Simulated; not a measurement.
# Bi4Au2, PBE: a self-consistent calculation at fixed positions

Program: an electronic-structure code (development build), plane waves with its own PAW datasets. The cell is a known structure type with other elements put in, then strained and with its atoms displaced. It was generated, and needn't be a real material.

## Input

Lengths are in Å, energies in eV and positions fractional. Keys for the starting density, mixing and convergence are left out.

```yaml
crystal:
  lattice:
    - [2.455262, 4.199621, 0.040982]
    - [-2.437289, 4.189244, -0.008739]
    - [0.089975, 0.033686, 8.766979]
  atoms:
    - { symbol: Bi, position: [0.300177, 0.305399, 0.271882] }
    - { symbol: Bi, position: [0.71198, 0.626341, 0.752421] }
    - { symbol: Au, position: [0.000163, 0.015634, 0.008981] }
    - { symbol: Au, position: [0.991609, 0.017003, 0.511077] }
    - { symbol: Bi, position: [0.295967, 0.32666, 0.734619] }
    - { symbol: Bi, position: [0.674873, 0.658172, 0.218907] }
kpoints:
  mp_grid: { grid: [4, 4, 2], shift: [0.0, 0.0, 0.0] }
magnetization:
  spin_polarized: false
scf:
  occupations: { method: fermi_dirac }
  lower_state_search: "off"
hamiltonian:
  pseudopotentials: { kind: paw }
  xc: pbe
basis:
  ecutwfc: 420
```

## Result

- Free energy: -75880.0040 eV per cell, -12646.6673 eV per atom (its zero depends on the PAW datasets)
- Energy extrapolated to zero smearing: -75879.9344 eV per cell
- Valence electrons: 98
- k-points at the start of the run: 20
- Spin: not polarised

Electrons near each atom are the smooth valence density's integral over a sphere (radii in Å: Bi 1.40, Au 1.40). The spheres may overlap, only waves up to 11 Å⁻¹ are summed, and the values aren't ionic charges.

| Atom | Electrons |
|---|---|
| Bi 1 | 12.88 |
| Bi 2 | 12.97 |
| Au 3 | 17.66 |
| Au 4 | 17.66 |
| Bi 5 | 12.97 |
| Bi 6 | 12.88 |

Long-wave Fourier components of the smooth valence density, as its integral over the cell times exp(-iG·r), in electrons:

| h k l | d, Å | Re | Im |
|---|---|---|---|
| 0 0 1 | 8.765 | -0.31 | 0.56 |
| 0 0 2 | 4.383 | -11.6 | -6.68 |
| 1 0 0 | 4.233 | 16.0 | 0.27 |
| 0 1 0 | 4.218 | 7.87 | -5.90 |
| 1 1 0 | 4.194 | 2.94 | -6.48 |
| 1 0 1 | 3.845 | -1.07 | 5.74 |
| 0 1 -1 | 3.821 | -0.84 | 6.56 |
| 1 1 1 | 3.795 | -0.17 | -3.42 |
| 0 1 1 | 3.781 | 0.40 | 1.26 |
| 1 0 -1 | 3.780 | 0.70 | 0.81 |
| 1 1 -1 | 3.772 | 1.50 | -4.29 |
| 1 0 2 | 3.078 | 36.9 | -0.82 |
| 0 1 -2 | 3.060 | 36.8 | 1.39 |
| 1 1 2 | 3.042 | 40.1 | -1.04 |

This state isn't known to be the ground state.
